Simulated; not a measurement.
# SnH5K2F6, a composed functional: a self-consistent calculation at fixed positions

Program: an electronic-structure code (development build), plane waves with its own PAW datasets. The cell is a crystal's, with a point defect. It was generated, and needn't be a real material.

## Input

Lengths are in Å, energies in eV and positions fractional. Keys for the starting density, mixing and convergence are left out.

```yaml
crystal:
  lattice:
    - [3.319393, 1.978011, 4.43269]
    - [-3.702536, 2.252418, 4.604764]
    - [0.046072, -3.976411, 4.40642]
  atoms:
    - { symbol: Sn, position: [0.020601, 0.00121, 0.011541] }
    - { symbol: H, position: [0.220484, 0.36099, 0.794036] }
    - { symbol: H, position: [0.355806, 0.801825, 0.225969] }
    - { symbol: H, position: [0.766354, 0.635359, 0.207606] }
    - { symbol: H, position: [0.204908, 0.7643, 0.641045] }
    - { symbol: H, position: [0.662876, 0.223533, 0.749649] }
    - { symbol: K, position: [0.297152, 0.28059, 0.271142] }
    - { symbol: K, position: [0.730109, 0.708166, 0.708767] }
    - { symbol: F, position: [0.301654, 0.169371, 0.790608] }
    - { symbol: F, position: [0.794213, 0.295142, 0.17318] }
    - { symbol: F, position: [0.177879, 0.804168, 0.298945] }
    - { symbol: F, position: [0.709205, 0.832723, 0.176869] }
    - { symbol: F, position: [0.193193, 0.718252, 0.817727] }
    - { symbol: F, position: [0.82164, 0.201723, 0.707435] }
kpoints:
  mp_grid: { grid: [4, 3, 4], shift: [0.0, 0.0, 0.0] }
magnetization:
  spin_polarized: false
scf:
  occupations: { method: tetrahedron }
  lower_state_search: "off"
hamiltonian:
  pseudopotentials: { kind: paw }
  xc: { exchange: r2scan, correlation: pbe }
basis:
  ecutwfc: 500
```

## Result

- Free energy: -14055.9234 eV per cell, -1003.9945 eV per atom (its zero depends on the PAW datasets)
- Valence electrons: 79
- k-points at the start of the run: 26
- Spin: not polarised

Electrons near each atom are the smooth valence density's integral over a sphere (radii in Å: Sn 1.40, H 0.66, K 1.40, F 0.96). The spheres may overlap, only waves up to 11 Å⁻¹ are summed, and the values aren't ionic charges.

| Atom | Electrons |
|---|---|
| Sn 1 | 12.42 |
| H 2 | 0.70 |
| H 3 | 0.97 |
| H 4 | 0.66 |
| H 5 | 0.97 |
| H 6 | 1.44 |
| K 7 | 7.83 |
| K 8 | 7.83 |
| F 9 | 6.81 |
| F 10 | 6.72 |
| F 11 | 6.89 |
| F 12 | 6.77 |
| F 13 | 6.86 |
| F 14 | 6.95 |

Long-wave Fourier components of the smooth valence density, as its integral over the cell times exp(-iG·r), in electrons:

| h k l | d, Å | Re | Im |
|---|---|---|---|
| 0 1 0 | 5.822 | 14.9 | 0.38 |
| 0 0 1 | 5.464 | 15.3 | 0.17 |
| 1 0 0 | 5.336 | 13.8 | -1.48 |
| 1 1 0 | 4.584 | 9.70 | -0.74 |
| 1 1 1 | 4.475 | 10.3 | -1.95 |
| 0 1 1 | 4.472 | 10.4 | -1.50 |
| 1 0 1 | 4.453 | 9.34 | 0.65 |
| 0 1 -1 | 3.628 | 9.12 | 0.20 |
| 1 -1 0 | 3.500 | 7.63 | -3.87 |
| 1 0 -1 | 3.395 | 7.83 | -0.49 |
| 1 2 1 | 3.037 | 4.08 | -2.65 |
| 1 -1 1 | 3.016 | 7.05 | -1.38 |
| 1 1 -1 | 2.985 | 5.56 | -0.20 |
| 0 2 0 | 2.911 | -25.7 | 0.79 |

This state isn't known to be the ground state.
